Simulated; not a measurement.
# P2Ni2Y, PBE: a self-consistent calculation at fixed positions

Program: an electronic-structure code (development build), plane waves with its own PAW datasets. The cell matches entry 1538586 of the Crystallography Open Database, at 0.990 times its volume per atom.

## Input

Lengths are in Å, energies in eV and positions fractional. Keys for the starting density, mixing and convergence are left out.

```yaml
crystal:
  lattice:
    - [0.0, 3.845658, 0.0]
    - [3.845658, 0.0, 0.0]
    - [1.922829, 1.922829, -4.649868]
  atoms:
    - { symbol: P, position: [0.375, 0.375, 0.25] }
    - { symbol: P, position: [0.625, 0.625, 0.75] }
    - { symbol: Ni, position: [0.75, 0.25, 0.5] }
    - { symbol: Ni, position: [0.25, 0.75, 0.5] }
    - { symbol: "Y", position: [0.0, 0.0, 0.0] }
kpoints:
  mp_grid: { grid: [5, 5, 4], shift: [0.5, 0.5, 0.5] }
magnetization:
  spin_polarized: false
scf:
  occupations: { method: fermi_dirac }
  lower_state_search: "off"
hamiltonian:
  pseudopotentials: { kind: paw }
  xc: pbe
basis:
  ecutwfc: 420
```

## Result

- Free energy: -17044.6263 eV per cell, -3408.9253 eV per atom (its zero depends on the PAW datasets)
- Energy extrapolated to zero smearing: -17044.6025 eV per cell
- Valence electrons: 57
- k-points at the start of the run: 30
- Spin: not polarised

Electrons near each atom are the smooth valence density's integral over a sphere (radii in Å: P 1.39, Ni 1.38, Y 1.40). The spheres may overlap, only waves up to 11 Å⁻¹ are summed, and the values aren't ionic charges.

| Atom | Electrons |
|---|---|
| P 1 | 5.13 |
| P 2 | 5.13 |
| Ni 3 | 18.32 |
| Ni 4 | 18.32 |
| Y 5 | 9.04 |

Long-wave Fourier components of the smooth valence density, as its integral over the cell times exp(-iG·r), in electrons:

| h k l | d, Å | Re | Im |
|---|---|---|---|
| 0 0 1 | 4.650 | -24.0 | 0.00 |
| 0 1 0 | 3.554 | 2.88 | 0.00 |
| 0 1 1 | 3.554 | 2.89 | 0.00 |
| 1 0 0 | 3.554 | 2.88 | 0.00 |
| 1 0 1 | 3.554 | 2.89 | 0.00 |
| 1 1 1 | 2.719 | -18.6 | 0.00 |
| 1 -1 0 | 2.719 | -18.6 | 0.00 |
| 0 1 2 | 2.413 | 5.26 | 0.00 |
| 0 1 -1 | 2.413 | 5.26 | 0.00 |
| 1 0 2 | 2.413 | 5.26 | 0.00 |
| 1 0 -1 | 2.413 | 5.26 | 0.00 |
| 1 1 0 | 2.347 | 27.4 | 0.00 |
| 1 1 2 | 2.347 | 27.4 | 0.00 |
| 1 -1 1 | 2.347 | 27.4 | 0.00 |

This state isn't known to be the ground state.
